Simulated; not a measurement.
# N2F6H6Ga2, a composed functional: a self-consistent calculation at fixed positions

Program: an electronic-structure code (development build), plane waves with its own PAW datasets. The cell is strained, with displaced atoms. It was generated, and needn't be a real material.

## Input

Lengths are in Å, energies in eV and positions fractional. Keys for the starting density, mixing and convergence are left out.

```yaml
crystal:
  lattice:
    - [-5.369907, -0.030177, 0.097835]
    - [-0.030177, -5.303731, 0.028709]
    - [-0.073531, 2.625861, 4.867493]
  atoms:
    - { symbol: "N", position: [0.76406, 0.345959, 0.170823] }
    - { symbol: "N", position: [0.23166, 0.842626, 0.174454] }
    - { symbol: F, position: [0.719457, 0.956337, 0.418702] }
    - { symbol: F, position: [0.277157, 0.463782, 0.412731] }
    - { symbol: F, position: [0.517052, 0.415948, 0.816521] }
    - { symbol: F, position: [0.496265, 0.922404, 0.835313] }
    - { symbol: H, position: [0.716976, 0.551732, 0.270909] }
    - { symbol: H, position: [0.306696, 0.73701, 0.275049] }
    - { symbol: H, position: [0.296258, 0.069165, 0.284616] }
    - { symbol: H, position: [0.717904, 0.227101, 0.262299] }
    - { symbol: Ga, position: [0.746406, 0.148368, 0.806029] }
    - { symbol: Ga, position: [0.241244, 0.656956, 0.807887] }
    - { symbol: H, position: [0.91996, 0.376267, 0.250526] }
    - { symbol: H, position: [0.066534, 0.855499, 0.232789] }
    - { symbol: F, position: [0.016285, 0.360468, 0.753911] }
    - { symbol: F, position: [0.992776, 0.893801, 0.784697] }
kpoints:
  mp_grid: { grid: [4, 4, 4], shift: [0.5, 0.5, 0.5] }
magnetization:
  spin_polarized: false
scf:
  occupations: { method: cold, width: 0.0723 }
  lower_state_search: "off"
hamiltonian:
  pseudopotentials: { kind: paw }
  xc: { exchange: r2scan, correlation: pbe }
basis:
  ecutwfc: 500
```

## Result

- Free energy: -13312.1699 eV per cell, -832.0106 eV per atom (its zero depends on the PAW datasets)
- Energy extrapolated to zero smearing: -13312.1699 eV per cell
- Valence electrons: 84
- k-points at the start of the run: 32
- Spin: not polarised

Electrons near each atom are the smooth valence density's integral over a sphere (radii in Å: N 1.02, F 0.96, H 0.66, Ga 1.40). The spheres may overlap, only waves up to 11 Å⁻¹ are summed, and the values aren't ionic charges.

| Atom | Electrons |
|---|---|
| N 1 | 5.82 |
| N 2 | 5.67 |
| F 3 | 6.77 |
| F 4 | 6.76 |
| F 5 | 6.83 |
| F 6 | 6.83 |
| H 7 | 1.00 |
| H 8 | 0.90 |
| H 9 | 0.76 |
| H 10 | 0.97 |
| Ga 11 | 13.74 |
| Ga 12 | 13.35 |
| H 13 | 1.14 |
| H 14 | 1.16 |
| F 15 | 6.81 |
| F 16 | 6.85 |

Long-wave Fourier components of the smooth valence density, as its integral over the cell times exp(-iG·r), in electrons:

| h k l | d, Å | Re | Im |
|---|---|---|---|
| 1 0 0 | 5.367 | -0.58 | 0.29 |
| 0 0 1 | 4.879 | 7.66 | 25.7 |
| 0 1 0 | 4.680 | 1.31 | -0.57 |
| 0 1 -1 | 4.639 | 0.24 | -0.57 |
| 1 0 1 | 3.677 | -1.83 | 1.57 |
| 1 1 0 | 3.576 | 20.5 | 16.6 |
| 1 0 -1 | 3.547 | -1.22 | -1.20 |
| 1 -1 1 | 3.523 | -20.6 | -17.3 |
| 1 1 -1 | 3.497 | 21.0 | -16.7 |
| 1 -1 0 | 3.481 | -19.9 | 16.6 |
| 0 1 1 | 2.786 | 2.40 | 1.90 |
| 0 1 -2 | 2.760 | 2.28 | -0.61 |
| 2 0 0 | 2.683 | -13.5 | -2.93 |
| 0 2 -1 | 2.652 | -13.3 | 0.74 |

This state isn't known to be the ground state.
